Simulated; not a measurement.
# SbSe4Ca3, r2SCAN: a self-consistent calculation at fixed positions

Program: an electronic-structure code (development build), plane waves with its own PAW datasets. The cell is a known structure type with other elements put in, at an estimated volume. It was generated, and needn't be a real material.

## Input

Lengths are in Å, energies in eV and positions fractional. Keys for the starting density, mixing and convergence are left out.

```yaml
crystal:
  lattice:
    - [-3.790014, 3.790014, 3.790014]
    - [3.790014, -3.790014, 3.790014]
    - [3.790014, 3.790014, -3.790014]
  atoms:
    - { symbol: Sb, position: [0.0, 0.0, 0.0] }
    - { symbol: Se, position: [0.3804, 0.3804, 0.3804] }
    - { symbol: Se, position: [0.6196, 0.0, 0.0] }
    - { symbol: Se, position: [0.0, 0.0, 0.6196] }
    - { symbol: Se, position: [0.0, 0.6196, 0.0] }
    - { symbol: Ca, position: [0.0, 0.5, 0.5] }
    - { symbol: Ca, position: [0.5, 0.0, 0.5] }
    - { symbol: Ca, position: [0.5, 0.5, 0.0] }
kpoints:
  mp_grid: { grid: [4, 4, 4], shift: [0.5, 0.5, 0.5] }
magnetization:
  spin_polarized: false
scf:
  occupations: { method: fermi_dirac, width: 0.0155 }
  lower_state_search: "off"
hamiltonian:
  pseudopotentials: { kind: paw }
  xc: r2scan
basis:
  ecutwfc: 500
```

## Result

- Free energy: -33884.6647 eV per cell, -4235.5831 eV per atom (its zero depends on the PAW datasets)
- Energy extrapolated to zero smearing: -33884.6621 eV per cell
- Valence electrons: 109
- k-points at the start of the run: 6
- Spin: not polarised

Electrons near each atom are the smooth valence density's integral over a sphere (radii in Å: Sb 1.40, Se 1.40, Ca 1.40). The spheres may overlap, only waves up to 11 Å⁻¹ are summed, and the values aren't ionic charges.

| Atom | Electrons |
|---|---|
| Sb 1 | 13.33 |
| Se 2 | 15.13 |
| Se 3 | 15.13 |
| Se 4 | 15.13 |
| Se 5 | 15.13 |
| Ca 6 | 8.36 |
| Ca 7 | 8.36 |
| Ca 8 | 8.36 |

Long-wave Fourier components of the smooth valence density, as its integral over the cell times exp(-iG·r), in electrons:

| h k l | d, Å | Re | Im |
|---|---|---|---|
| 0 0 1 | 5.360 | 12.0 | 0.00 |
| 0 1 0 | 5.360 | 12.0 | 0.00 |
| 0 1 -1 | 5.360 | 12.0 | 0.00 |
| 1 0 0 | 5.360 | 12.0 | 0.00 |
| 1 0 -1 | 5.360 | 12.0 | 0.00 |
| 1 -1 0 | 5.360 | 12.0 | 0.00 |
| 1 1 -1 | 3.790 | -6.43 | 0.00 |
| 1 -1 1 | 3.790 | -6.43 | 0.00 |
| 1 -1 -1 | 3.790 | -6.43 | 0.00 |
| 0 1 1 | 3.095 | -1.08 | 26.4 |
| 0 1 -2 | 3.095 | -1.08 | 26.4 |
| 0 2 -1 | 3.095 | -1.08 | -26.4 |
| 1 0 1 | 3.095 | -1.08 | 26.4 |
| 1 0 -2 | 3.095 | -1.08 | 26.4 |

This state isn't known to be the ground state.
